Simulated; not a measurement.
# H3LiEu, a composed functional: a self-consistent calculation at fixed positions

Program: an electronic-structure code (development build), plane waves with its own PAW datasets. The cell is strained, with displaced atoms. It was generated, and needn't be a real material.

## Input

Lengths are in Å, energies in eV and positions fractional. Keys for the starting density, mixing and convergence are left out.

```yaml
crystal:
  lattice:
    - [3.843169, -0.003999, -0.018096]
    - [-0.003999, 3.868187, -0.020212]
    - [-0.018096, -0.020212, 3.816884]
  atoms:
    - { symbol: H, position: [0.451134, 0.955361, 0.957188] }
    - { symbol: H, position: [0.043919, 0.519462, 0.995709] }
    - { symbol: H, position: [0.019326, 0.035491, 0.459057] }
    - { symbol: Li, position: [0.98936, 0.922235, 0.001757] }
    - { symbol: Eu, position: [0.504213, 0.57428, 0.503001] }
kpoints:
  mp_grid: { grid: [5, 5, 5], shift: [0.0, 0.5, 0.5] }
magnetization:
  spin_polarized: false
scf:
  occupations: { method: fermi_dirac, width: 0.0725 }
  lower_state_search: standard
hamiltonian:
  pseudopotentials: { kind: paw }
  xc: { exchange: r2scan, correlation: pbe }
basis:
  ecutwfc: 500
```

## Result

- Free energy: -9027.1977 eV per cell, -1805.4395 eV per atom (its zero depends on the PAW datasets)
- Energy extrapolated to zero smearing: -9027.1462 eV per cell
- Valence electrons: 23
- k-points at the start of the run: 63
- Spin: not polarised

Electrons near each atom are the smooth valence density's integral over a sphere (radii in Å: H 0.66, Li 1.40, Eu 1.40). The spheres may overlap, only waves up to 11 Å⁻¹ are summed, and the values aren't ionic charges.

| Atom | Electrons |
|---|---|
| H 1 | 0.66 |
| H 2 | 0.66 |
| H 3 | 0.64 |
| Li 4 | 3.22 |
| Eu 5 | 14.73 |

Long-wave Fourier components of the smooth valence density, as its integral over the cell times exp(-iG·r), in electrons:

| h k l | d, Å | Re | Im |
|---|---|---|---|
| 0 1 0 | 3.868 | -7.67 | 6.50 |
| 1 0 0 | 3.843 | -8.58 | -0.18 |
| 0 0 1 | 3.817 | -8.52 | 0.24 |
| 0 1 -1 | 2.731 | 8.93 | -2.53 |
| 1 -1 0 | 2.729 | 8.91 | 3.24 |
| 1 1 0 | 2.723 | 8.70 | -3.64 |
| 1 0 -1 | 2.721 | 9.91 | 0.10 |
| 0 1 1 | 2.703 | 8.52 | -2.85 |
| 1 0 1 | 2.695 | 9.90 | -0.98 |
| 1 1 -1 | 2.232 | -6.52 | 4.46 |
| 1 -1 1 | 2.221 | -6.64 | -3.82 |
| 1 -1 -1 | 2.219 | -6.53 | -3.36 |
| 1 1 1 | 2.202 | -6.15 | 4.00 |
| 0 2 0 | 1.934 | 5.43 | -3.41 |

This state isn't known to be the ground state.
